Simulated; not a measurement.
# Ba2ZnN2, PBE: a self-consistent calculation at fixed positions

Program: an electronic-structure code (development build), plane waves with its own PAW datasets. The cell is a known structure type with other elements put in, at an estimated volume. It was generated, and needn't be a real material.

## Input

Lengths are in Å, energies in eV and positions fractional. Keys for the starting density, mixing and convergence are left out.

```yaml
crystal:
  lattice:
    - [0.0, 4.021179, 0.0]
    - [4.021179, 0.0, 0.0]
    - [2.010589, 2.010589, -6.743148]
  atoms:
    - { symbol: Ba, position: [0.3409, 0.3409, 0.3182] }
    - { symbol: Ba, position: [0.6591, 0.6591, 0.6818] }
    - { symbol: Zn, position: [0.0, 0.0, 0.0] }
    - { symbol: "N", position: [0.1449, 0.1449, 0.7102] }
    - { symbol: "N", position: [0.8551, 0.8551, 0.2898] }
kpoints:
  mp_grid: { grid: [5, 5, 3], shift: [0.5, 0.5, 0.5] }
magnetization:
  spin_polarized: false
scf:
  occupations: { method: fermi_dirac }
  lower_state_search: "off"
hamiltonian:
  pseudopotentials: { kind: paw }
  xc: pbe
basis:
  ecutwfc: 420
```

## Result

- Free energy: -15988.0732 eV per cell, -3197.6146 eV per atom (its zero depends on the PAW datasets)
- Energy extrapolated to zero smearing: -15988.0679 eV per cell
- Valence electrons: 42
- k-points at the start of the run: 24
- Spin: not polarised

Electrons near each atom are the smooth valence density's integral over a sphere (radii in Å: Ba 1.40, Zn 1.40, N 1.02). The spheres may overlap, only waves up to 11 Å⁻¹ are summed, and the values aren't ionic charges.

| Atom | Electrons |
|---|---|
| Ba 1 | 7.44 |
| Ba 2 | 7.44 |
| Zn 3 | 11.56 |
| N 4 | 4.69 |
| N 5 | 4.69 |

Long-wave Fourier components of the smooth valence density, as its integral over the cell times exp(-iG·r), in electrons:

| h k l | d, Å | Re | Im |
|---|---|---|---|
| 0 0 1 | 6.743 | 2.05 | 0.00 |
| 0 1 0 | 3.853 | 9.17 | 0.00 |
| 1 0 0 | 3.853 | 9.17 | 0.00 |
| 0 1 1 | 3.853 | 9.17 | 0.00 |
| 1 0 1 | 3.853 | 9.17 | 0.00 |
| 0 0 2 | 3.372 | -3.70 | 0.00 |
| 0 1 -1 | 2.997 | 8.81 | 0.00 |
| 1 0 -1 | 2.997 | 8.81 | 0.00 |
| 0 1 2 | 2.997 | 8.81 | 0.00 |
| 1 0 2 | 2.997 | 8.81 | 0.00 |
| 1 1 1 | 2.843 | 21.0 | 0.00 |
| 1 -1 0 | 2.843 | 21.0 | 0.00 |
| 1 1 0 | 2.620 | 4.02 | 0.00 |
| 1 1 2 | 2.620 | 4.02 | 0.00 |

This state isn't known to be the ground state.
